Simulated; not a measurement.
# Sc12Sb4Fe, r2SCAN: a self-consistent calculation at fixed positions

Program: an electronic-structure code (development build), plane waves with its own PAW datasets. The cell is a crystal's, with a point defect. It was generated, and needn't be a real material.

## Input

Lengths are in Å, energies in eV and positions fractional. Keys for the starting density, mixing and convergence are left out.

```yaml
crystal:
  lattice:
    - [3.868835, 6.765658, 0.000879]
    - [-3.870042, 6.766355, 0.003637]
    - [-0.002863, 0.002706, 8.023624]
  atoms:
    - { symbol: Sc, position: [0.256231, 0.730352, 0.003922] }
    - { symbol: Sc, position: [0.227647, 0.76482, 0.512965] }
    - { symbol: Sc, position: [0.75826, 0.953242, 0.015851] }
    - { symbol: Sc, position: [0.767416, 0.968809, 0.501467] }
    - { symbol: Sc, position: [0.981448, 0.238874, 0.023149] }
    - { symbol: Sc, position: [0.998753, 0.245664, 0.525391] }
    - { symbol: Sb, position: [0.316738, 0.323508, 0.022689] }
    - { symbol: Sb, position: [0.354755, 0.316365, 0.502166] }
    - { symbol: Sb, position: [0.66694, 0.680691, 0.005173] }
    - { symbol: Sb, position: [0.697857, 0.640357, 0.490699] }
    - { symbol: Sc, position: [0.549625, 0.431153, 0.218374] }
    - { symbol: Sc, position: [0.549237, 0.414508, 0.743942] }
    - { symbol: Sc, position: [0.406662, 0.995823, 0.244858] }
    - { symbol: Sc, position: [0.417908, 0.997422, 0.771477] }
    - { symbol: Sc, position: [0.009586, 0.6026, 0.233993] }
    - { symbol: Sc, position: [0.993386, 0.6315, 0.755404] }
    - { symbol: Fe, position: [0.979933, 0.995269, 0.248184] }
kpoints:
  mp_grid: { grid: [3, 3, 3], shift: [0.5, 0.5, 0.0] }
magnetization:
  spin_polarized: false
scf:
  occupations: { method: fermi_dirac }
  lower_state_search: "off"
hamiltonian:
  pseudopotentials: { kind: paw }
  xc: r2scan
basis:
  ecutwfc: 500
```

## Result

- Free energy: -56175.7610 eV per cell, -3304.4565 eV per atom (its zero depends on the PAW datasets)
- Energy extrapolated to zero smearing: -56175.3995 eV per cell
- Valence electrons: 208
- k-points at the start of the run: 14
- Spin: not polarised

Electrons near each atom are the smooth valence density's integral over a sphere (radii in Å: Sc 1.40, Sb 1.40, Fe 1.40). The spheres may overlap, only waves up to 11 Å⁻¹ are summed, and the values aren't ionic charges.

| Atom | Electrons |
|---|---|
| Sc 1 | 9.49 |
| Sc 2 | 9.39 |
| Sc 3 | 9.62 |
| Sc 4 | 9.48 |
| Sc 5 | 9.39 |
| Sc 6 | 9.35 |
| Sb 7 | 13.38 |
| Sb 8 | 13.30 |
| Sb 9 | 13.41 |
| Sb 10 | 13.28 |
| Sc 11 | 9.42 |
| Sc 12 | 9.37 |
| Sc 13 | 9.39 |
| Sc 14 | 9.37 |
| Sc 15 | 9.46 |
| Sc 16 | 9.40 |
| Fe 17 | 15.53 |

Long-wave Fourier components of the smooth valence density, as its integral over the cell times exp(-iG·r), in electrons:

| h k l | d, Å | Re | Im |
|---|---|---|---|
| 0 0 1 | 8.024 | 4.68 | -18.3 |
| 1 1 0 | 6.766 | -7.80 | 9.29 |
| 0 1 0 | 6.718 | -2.97 | 7.70 |
| 1 0 0 | 6.717 | -3.28 | 0.18 |
| 1 1 1 | 5.174 | -1.87 | -12.4 |
| 1 1 -1 | 5.171 | -4.32 | 11.2 |
| 0 1 1 | 5.154 | -0.65 | -9.27 |
| 1 0 -1 | 5.151 | -4.31 | 11.4 |
| 1 0 1 | 5.150 | -1.67 | -15.2 |
| 0 1 -1 | 5.149 | 0.36 | 15.5 |
| 0 0 2 | 4.012 | 29.8 | -14.2 |
| 1 2 0 | 3.897 | 9.84 | -1.01 |
| 2 1 0 | 3.897 | 24.4 | -3.80 |
| 1 -1 0 | 3.869 | 30.9 | -3.12 |

This state isn't known to be the ground state.
